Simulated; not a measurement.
# SnCo3N, PBE: a self-consistent calculation at fixed positions

Program: an electronic-structure code (development build), plane waves with its own PAW datasets. The cell is a known structure type with other elements put in, then strained and with its atoms displaced. It was generated, and needn't be a real material.

## Input

Lengths are in Å, energies in eV and positions fractional. Keys for the starting density, mixing and convergence are left out.

```yaml
crystal:
  lattice:
    - [3.822984, 0.008254, 0.01062]
    - [0.008254, 3.834053, -0.017883]
    - [0.01062, -0.017883, 3.83654]
  atoms:
    - { symbol: Sn, position: [0.983102, 0.001129, 0.995372] }
    - { symbol: Co, position: [0.000128, 0.498205, 0.507587] }
    - { symbol: Co, position: [0.5085, 0.011103, 0.499425] }
    - { symbol: Co, position: [0.507324, 0.508219, 0.005168] }
    - { symbol: "N", position: [0.49718, 0.50143, 0.493533] }
kpoints:
  mp_grid: { grid: [5, 5, 5], shift: [0.5, 0.5, 0.5] }
magnetization:
  spin_polarized: false
scf:
  occupations: { method: fermi_dirac }
  lower_state_search: "off"
hamiltonian:
  pseudopotentials: { kind: paw }
  xc: pbe
basis:
  ecutwfc: 420
```

## Result

- Free energy: -21786.4709 eV per cell, -4357.2942 eV per atom (its zero depends on the PAW datasets)
- Energy extrapolated to zero smearing: -21786.3643 eV per cell
- Valence electrons: 70
- k-points at the start of the run: 63
- Spin: not polarised

Electrons near each atom are the smooth valence density's integral over a sphere (radii in Å: Sn 1.40, Co 1.39, N 1.02). The spheres may overlap, only waves up to 11 Å⁻¹ are summed, and the values aren't ionic charges.

| Atom | Electrons |
|---|---|
| Sn 1 | 12.55 |
| Co 2 | 17.39 |
| Co 3 | 17.38 |
| Co 4 | 17.38 |
| N 5 | 5.11 |

Long-wave Fourier components of the smooth valence density, as its integral over the cell times exp(-iG·r), in electrons:

| h k l | d, Å | Re | Im |
|---|---|---|---|
| 0 0 1 | 3.836 | -8.08 | 0.29 |
| 0 1 0 | 3.834 | -8.10 | -0.45 |
| 1 0 0 | 3.823 | -8.11 | 2.36 |
| 0 1 -1 | 2.725 | -1.55 | 1.41 |
| 1 0 1 | 2.716 | -1.60 | 2.13 |
| 1 1 0 | 2.713 | -1.57 | 0.95 |
| 1 -1 0 | 2.701 | -1.63 | 0.94 |
| 1 0 -1 | 2.700 | -1.61 | -0.58 |
| 0 1 1 | 2.699 | -1.53 | 1.64 |
| 1 -1 1 | 2.220 | 34.7 | -0.03 |
| 1 1 -1 | 2.218 | 34.7 | -0.91 |
| 1 1 1 | 2.212 | 34.5 | -2.37 |
| 1 -1 -1 | 2.198 | 34.5 | 1.43 |
| 0 0 2 | 1.918 | 34.5 | -0.98 |

This state isn't known to be the ground state.
